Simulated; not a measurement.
# NiF6Pt, r2SCAN +U: a self-consistent calculation at fixed positions

Program: an electronic-structure code (development build), plane waves with its own PAW datasets. The cell is a slab in vacuum. It was generated, and needn't be a real material.

## Input

Lengths are in Å, energies in eV and positions fractional. Keys for the starting density, mixing and convergence are left out.

```yaml
crystal:
  lattice:
    - [5.325383, 0.0, 0.0]
    - [-0.127592, 5.211551, 0.0]
    - [0.0, 0.0, 15.279559]
  atoms:
    - { symbol: Ni, position: [0.630294, 0.342064, 0.070488], spin: 2.0 }
    - { symbol: F, position: [0.849602, 0.002268, 0.043572], spin: 0.0 }
    - { symbol: F, position: [0.11361, 0.965171, 0.195838], spin: 0.0 }
    - { symbol: F, position: [0.955385, 0.538409, 0.106439], spin: 0.0 }
    - { symbol: F, position: [0.44474, 0.630776, 0.101029], spin: 0.0 }
    - { symbol: F, position: [0.626946, 0.197103, 0.199686], spin: 0.0 }
    - { symbol: F, position: [0.333603, 0.129401, 0.040688], spin: 0.0 }
    - { symbol: Pt, position: [0.139565, 0.832288, 0.068911], spin: 0.0 }
kpoints:
  mp_grid: { grid: [4, 4, 1], shift: [0.0, 0.0, 0.0] }
magnetization:
  spin_polarized: true
scf:
  occupations: { method: fermi_dirac }
hamiltonian:
  pseudopotentials: { kind: paw }
  xc: r2scan
  hubbard:
    projectors: all-electron-ortho-atomic
    sites: [{ species: Ni, l: d, u_eff: 4.17 }]
basis:
  ecutwfc: 500
```

## Result

- Free energy: -23232.1595 eV per cell, -2904.0199 eV per atom (its zero depends on the PAW datasets)
- Energy extrapolated to zero smearing: -23232.0992 eV per cell
- Valence electrons: 78
- k-points at the start of the run: 10
- Spin: collinear
- Total spin moment of the cell: about 2.0 μB

Electrons near each atom are the smooth valence density's integral over a sphere (radii in Å: Ni 1.38, F 0.96, Pt 1.40). The spheres may overlap, only waves up to 11 Å⁻¹ are summed, and the values aren't ionic charges. The spin moments are the program's own, from other spheres that don't overlap.

| Atom | Electrons | Spin moment, μB |
|---|---|---|
| Ni 1 | 17.22 | 1.71 |
| F 2 | 6.79 | 0.02 |
| F 3 | 6.53 | -0.13 |
| F 4 | 6.77 | 0.02 |
| F 5 | 6.75 | 0.02 |
| F 6 | 6.50 | 0.48 |
| F 7 | 6.81 | 0.02 |
| Pt 8 | 17.47 | -0.14 |

Eigenvalues of the Hubbard occupation matrices (spin up; spin down):

- Ni 1 3d: 0.99 0.99 1.00 1.00 1.00; 0.09 0.09 0.99 1.00 1.00

Long-wave Fourier components of the smooth valence density, as its integral over the cell times exp(-iG·r), in electrons:

| h k l | d, Å | Re | Im |
|---|---|---|---|
| 0 0 1 | 15.280 | 60.6 | -40.4 |
| 0 0 2 | 7.640 | 25.5 | -53.6 |
| 1 0 0 | 5.324 | -0.41 | -0.10 |
| 0 1 0 | 5.212 | 7.36 | -3.78 |
| 0 0 3 | 5.093 | 1.11 | -43.3 |
| 1 0 1 | 5.027 | -0.08 | -0.45 |
| 1 0 -1 | 5.027 | -1.12 | -0.49 |
| 0 1 1 | 4.933 | 1.28 | -5.12 |
| 0 1 -1 | 4.933 | 5.90 | 2.00 |
| 1 0 2 | 4.368 | -0.63 | -0.44 |
| 1 0 -2 | 4.368 | -1.35 | -1.36 |
| 0 1 2 | 4.305 | -0.72 | 1.92 |
| 0 1 -2 | 4.305 | -0.82 | 0.02 |
| 0 0 4 | 3.820 | -6.25 | -31.9 |

This state isn't known to be the ground state.
